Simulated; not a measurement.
# Lu3Cr3As3, a composed functional: a self-consistent calculation at fixed positions

Program: an electronic-structure code (development build), plane waves with its own PAW datasets. The cell is a known structure type with other elements put in, at an estimated volume. It was generated, and needn't be a real material.

## Input

Lengths are in Å, energies in eV and positions fractional. Keys for the starting density, mixing and convergence are left out.

```yaml
crystal:
  lattice:
    - [6.663863, 0.0, 0.0]
    - [-3.331932, 5.771078, 0.0]
    - [0.0, 0.0, 3.990455]
  atoms:
    - { symbol: Lu, position: [0.2515, 0.0, 0.0] }
    - { symbol: Lu, position: [0.7485, 0.7485, 0.0] }
    - { symbol: Lu, position: [0.0, 0.2515, 0.0] }
    - { symbol: Cr, position: [0.5729, 0.0, 0.5] }
    - { symbol: Cr, position: [0.4271, 0.4271, 0.5] }
    - { symbol: Cr, position: [0.0, 0.5729, 0.5] }
    - { symbol: As, position: [0.0, 0.0, 0.5] }
    - { symbol: As, position: [0.3333, 0.6667, 0.0] }
    - { symbol: As, position: [0.6667, 0.3333, 0.0] }
kpoints:
  mp_grid: { grid: [3, 3, 5], shift: [0.0, 0.0, 0.5] }
magnetization:
  spin_polarized: false
scf:
  occupations: { method: fermi_dirac }
  lower_state_search: "off"
hamiltonian:
  pseudopotentials: { kind: paw }
  xc: { exchange: { b88: 0.12, rpbe: 0.88 }, correlation: pbe }
basis:
  ecutwfc: 420
```

## Result

- Free energy: -68974.2981 eV per cell, -7663.8109 eV per atom (its zero depends on the PAW datasets)
- Energy extrapolated to zero smearing: -68974.1042 eV per cell
- Valence electrons: 162
- k-points at the start of the run: 12
- Spin: not polarised

Electrons near each atom are the smooth valence density's integral over a sphere (radii in Å: Lu 1.40, Cr 1.40, As 1.40). The spheres may overlap, only waves up to 11 Å⁻¹ are summed, and the values aren't ionic charges.

| Atom | Electrons |
|---|---|
| Lu 1 | 23.45 |
| Lu 2 | 23.45 |
| Lu 3 | 23.45 |
| Cr 4 | 13.10 |
| Cr 5 | 13.10 |
| Cr 6 | 13.10 |
| As 7 | 14.69 |
| As 8 | 14.47 |
| As 9 | 14.47 |

Long-wave Fourier components of the smooth valence density, as its integral over the cell times exp(-iG·r), in electrons:

| h k l | d, Å | Re | Im |
|---|---|---|---|
| 0 1 0 | 5.771 | 12.0 | 0.00 |
| 1 0 0 | 5.771 | 12.0 | 0.00 |
| 1 -1 0 | 5.771 | 12.0 | 0.00 |
| 0 0 1 | 3.990 | 38.3 | 0.00 |
| 1 1 0 | 3.332 | 1.73 | -20.2 |
| 1 -2 0 | 3.332 | 1.73 | -20.2 |
| 2 -1 0 | 3.332 | 1.73 | 20.2 |
| 0 1 1 | 3.282 | 4.34 | 0.00 |
| 0 1 -1 | 3.282 | 4.34 | 0.00 |
| 1 0 1 | 3.282 | 4.34 | 0.00 |
| 1 0 -1 | 3.282 | 4.34 | 0.00 |
| 1 -1 1 | 3.282 | 4.33 | 0.00 |
| 1 -1 -1 | 3.282 | 4.33 | 0.00 |
| 0 2 0 | 2.885 | 3.49 | 0.00 |

This state isn't known to be the ground state.
